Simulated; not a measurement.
# ThRh3, PBEsol: a self-consistent calculation at fixed positions

Program: an electronic-structure code (development build), plane waves with its own PAW datasets. The cell is a known structure type with other elements put in, at an estimated volume. It was generated, and needn't be a real material.

## Input

Lengths are in Å, energies in eV and positions fractional. Keys for the starting density, mixing and convergence are left out.

```yaml
crystal:
  lattice:
    - [4.17187704, 0.0, 0.0]
    - [0.0, 4.17187704, 0.0]
    - [0.0, 0.0, 4.17187704]
  atoms:
    - { symbol: Th, position: [0.0, 0.0, 0.0] }
    - { symbol: Rh, position: [0.0, 0.5, 0.5], spin: 1, spin_axis: [1.0, 0.0, 0.0] }
    - { symbol: Rh, position: [0.5, 0.0, 0.5], spin: 1, spin_axis: [1.0, 0.0, 0.0] }
    - { symbol: Rh, position: [0.5, 0.5, 0.0], spin: 1, spin_axis: [1.0, 0.0, 0.0] }
kpoints:
  mp_grid: { grid: [4, 4, 4], shift: [0.5, 0.5, 0.5] }
magnetization:
  noncollinear: true
  spin_orbit: false
  spin_spiral: { q: [0.364, -0.318, -0.032] }
scf:
  occupations: { method: fermi_dirac }
hamiltonian:
  pseudopotentials: { kind: paw }
  xc: pbesol
basis:
  ecutwfc: 420
```

## Result

- Free energy: -32074.9366 eV per cell, -8018.7341 eV per atom (its zero depends on the PAW datasets)
- Energy extrapolated to zero smearing: -32074.8730 eV per cell
- Valence electrons: 63
- k-points at the start of the run: 32
- Spin: spinor wavefunctions, with every site's spin moment under 0.01 μB

Electrons near each atom are the smooth valence density's integral over a sphere (radii in Å: Th 1.40, Rh 1.40). The spheres may overlap, only waves up to 11 Å⁻¹ are summed, and the values aren't ionic charges.

| Atom | Electrons |
|---|---|
| Th 1 | 8.77 |
| Rh 2 | 16.22 |
| Rh 3 | 16.22 |
| Rh 4 | 16.22 |

Long-wave Fourier components of the smooth valence density, as its integral over the cell times exp(-iG·r), in electrons:

| h k l | d, Å | Re | Im |
|---|---|---|---|
| 0 0 1 | 4.172 | -6.78 | 0.00 |
| 0 1 0 | 4.172 | -6.77 | 0.00 |
| 1 0 0 | 4.172 | -6.77 | 0.00 |
| 0 1 1 | 2.950 | -6.83 | 0.00 |
| 0 1 -1 | 2.950 | -6.84 | 0.00 |
| 1 0 1 | 2.950 | -6.84 | 0.00 |
| 1 0 -1 | 2.950 | -6.83 | 0.00 |
| 1 1 0 | 2.950 | -6.82 | 0.00 |
| 1 -1 0 | 2.950 | -6.82 | 0.00 |
| 1 1 1 | 2.409 | 27.8 | 0.00 |
| 1 1 -1 | 2.409 | 27.8 | 0.00 |
| 1 -1 1 | 2.409 | 27.8 | 0.00 |
| 1 -1 -1 | 2.409 | 27.8 | 0.00 |
| 0 0 2 | 2.086 | 22.5 | 0.00 |

This state isn't known to be the ground state.
